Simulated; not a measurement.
# Y3Sn3Mg3, a composed functional: a self-consistent calculation at fixed positions

Program: an electronic-structure code (development build), plane waves with its own PAW datasets. The cell is a known structure type with other elements put in, at an estimated volume. It was generated, and needn't be a real material.

## Input

Lengths are in Å, energies in eV and positions fractional. Keys for the starting density, mixing and convergence are left out.

```yaml
crystal:
  lattice:
    - [3.752399, 6.499344, 0.0]
    - [-3.752399, 6.499344, 0.0]
    - [0.0, 0.0, 4.563959]
  atoms:
    - { symbol: "Y", position: [0.57308, 0.42692, 0.5] }
    - { symbol: "Y", position: [0.42692, 0.0, 0.5] }
    - { symbol: "Y", position: [0.0, 0.57308, 0.5] }
    - { symbol: Sn, position: [0.3333, 0.3334, 0.0] }
    - { symbol: Sn, position: [0.6667, 0.6666, 0.0] }
    - { symbol: Sn, position: [0.0, 0.0, 0.5] }
    - { symbol: Mg, position: [0.2443, 0.7557, 0.0] }
    - { symbol: Mg, position: [0.7557, 0.0, 0.0] }
    - { symbol: Mg, position: [0.0, 0.2443, 0.0] }
kpoints:
  mp_grid: { grid: [3, 3, 4], shift: [0.0, 0.0, 0.5] }
magnetization:
  spin_polarized: false
scf:
  occupations: { method: gaussian, width: 0.246 }
  lower_state_search: "off"
hamiltonian:
  pseudopotentials: { kind: paw }
  xc: { exchange: { slater: 0.11, pbe: 0.89 }, correlation: lda }
basis:
  ecutwfc: 420
```

## Result

- Free energy: -35606.6379 eV per cell, -3956.2931 eV per atom (its zero depends on the PAW datasets)
- Energy extrapolated to zero smearing: -35606.5076 eV per cell
- Valence electrons: 105
- k-points at the start of the run: 8
- Spin: not polarised

Electrons near each atom are the smooth valence density's integral over a sphere (radii in Å: Y 1.40, Sn 1.40, Mg 1.40). The spheres may overlap, only waves up to 11 Å⁻¹ are summed, and the values aren't ionic charges.

| Atom | Electrons |
|---|---|
| Y 1 | 8.88 |
| Y 2 | 8.88 |
| Y 3 | 8.88 |
| Sn 4 | 12.50 |
| Sn 5 | 12.50 |
| Sn 6 | 12.47 |
| Mg 7 | 9.00 |
| Mg 8 | 9.00 |
| Mg 9 | 9.00 |

Long-wave Fourier components of the smooth valence density, as the integral over the cell of the density times exp(-iG·r), in electrons:

| h k l | d, Å | Re | Im |
|---|---|---|---|
| 0 1 0 | 6.499 | 2.45 | 0.00 |
| 1 0 0 | 6.499 | 2.46 | 0.00 |
| 1 1 0 | 6.499 | 2.46 | 0.00 |
| 0 0 1 | 4.564 | 13.1 | 0.00 |
| 1 2 0 | 3.752 | 14.4 | 3.91 |
| 1 -1 0 | 3.752 | 14.4 | 3.91 |
| 2 1 0 | 3.752 | 14.4 | -3.91 |
| 0 1 1 | 3.735 | -5.94 | 0.00 |
| 0 1 -1 | 3.735 | -5.94 | 0.00 |
| 1 0 1 | 3.735 | -5.93 | 0.00 |
| 1 0 -1 | 3.735 | -5.93 | 0.00 |
| 1 1 1 | 3.735 | -5.93 | 0.00 |
| 1 1 -1 | 3.735 | -5.93 | 0.00 |
| 0 2 0 | 3.250 | 5.28 | 0.00 |

This state isn't known to be the ground state.
